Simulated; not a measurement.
# Rb2Pb2Te2, r2SCAN: a self-consistent calculation at fixed positions

Program: an electronic-structure code (development build), plane waves with its own PAW datasets. The cell is a known structure type with other elements put in, at an estimated volume. It was generated, and needn't be a real material.

## Input

Lengths are in Å, energies in eV and positions fractional. Keys for the starting density, mixing and convergence are left out.

```yaml
crystal:
  lattice:
    - [6.318443, 0.0, 0.0]
    - [0.0, 5.41915, 0.0]
    - [0.0, 0.0, 7.296067]
  atoms:
    - { symbol: Rb, position: [0.25, 0.5, 0.7107] }
    - { symbol: Rb, position: [0.75, 0.5, 0.2893] }
    - { symbol: Pb, position: [0.0, 0.0, 0.0] }
    - { symbol: Pb, position: [0.5, 0.0, 0.0] }
    - { symbol: Te, position: [0.25, 0.0, 0.2907] }
    - { symbol: Te, position: [0.75, 0.0, 0.7093] }
kpoints:
  mp_grid: { grid: [3, 4, 3], shift: [0.0, 0.5, 0.5] }
magnetization:
  spin_polarized: false
scf:
  occupations: { method: cold, width: 0.0512 }
  lower_state_search: "off"
hamiltonian:
  pseudopotentials: { kind: paw }
  xc: r2scan
basis:
  ecutwfc: 500
```

## Result

- Free energy: -44386.4751 eV per cell, -7397.7459 eV per atom (its zero depends on the PAW datasets)
- Energy extrapolated to zero smearing: -44386.4739 eV per cell
- Valence electrons: 78
- k-points at the start of the run: 8
- Spin: not polarised

Electrons near each atom are the smooth valence density's integral over a sphere (radii in Å: Rb 1.40, Pb 1.40, Te 1.40). The spheres may overlap, only waves up to 11 Å⁻¹ are summed, and the values aren't ionic charges.

| Atom | Electrons |
|---|---|
| Rb 1 | 7.45 |
| Rb 2 | 7.45 |
| Pb 3 | 12.24 |
| Pb 4 | 12.24 |
| Te 5 | 14.21 |
| Te 6 | 14.21 |

Long-wave Fourier components of the smooth valence density, as its integral over the cell times exp(-iG·r), in electrons:

| h k l | d, Å | Re | Im |
|---|---|---|---|
| 0 0 1 | 7.296 | 13.7 | 0.00 |
| 0 1 0 | 5.419 | 36.0 | 0.00 |
| 1 0 1 | 4.776 | -12.3 | 0.00 |
| 1 0 -1 | 4.776 | 12.3 | 0.00 |
| 0 1 1 | 4.350 | 16.9 | 0.00 |
| 0 1 -1 | 4.350 | 16.9 | 0.00 |
| 0 0 2 | 3.648 | -10.3 | 0.00 |
| 1 1 1 | 3.583 | -30.5 | 0.00 |
| 1 1 -1 | 3.583 | 30.5 | 0.00 |
| 1 -1 1 | 3.583 | -30.5 | 0.00 |
| 1 -1 -1 | 3.583 | 30.5 | 0.00 |
| 1 0 2 | 3.159 | 5.56 | 0.00 |
| 1 0 -2 | 3.159 | -5.56 | 0.00 |
| 2 0 0 | 3.159 | -12.9 | 0.00 |

This state isn't known to be the ground state.
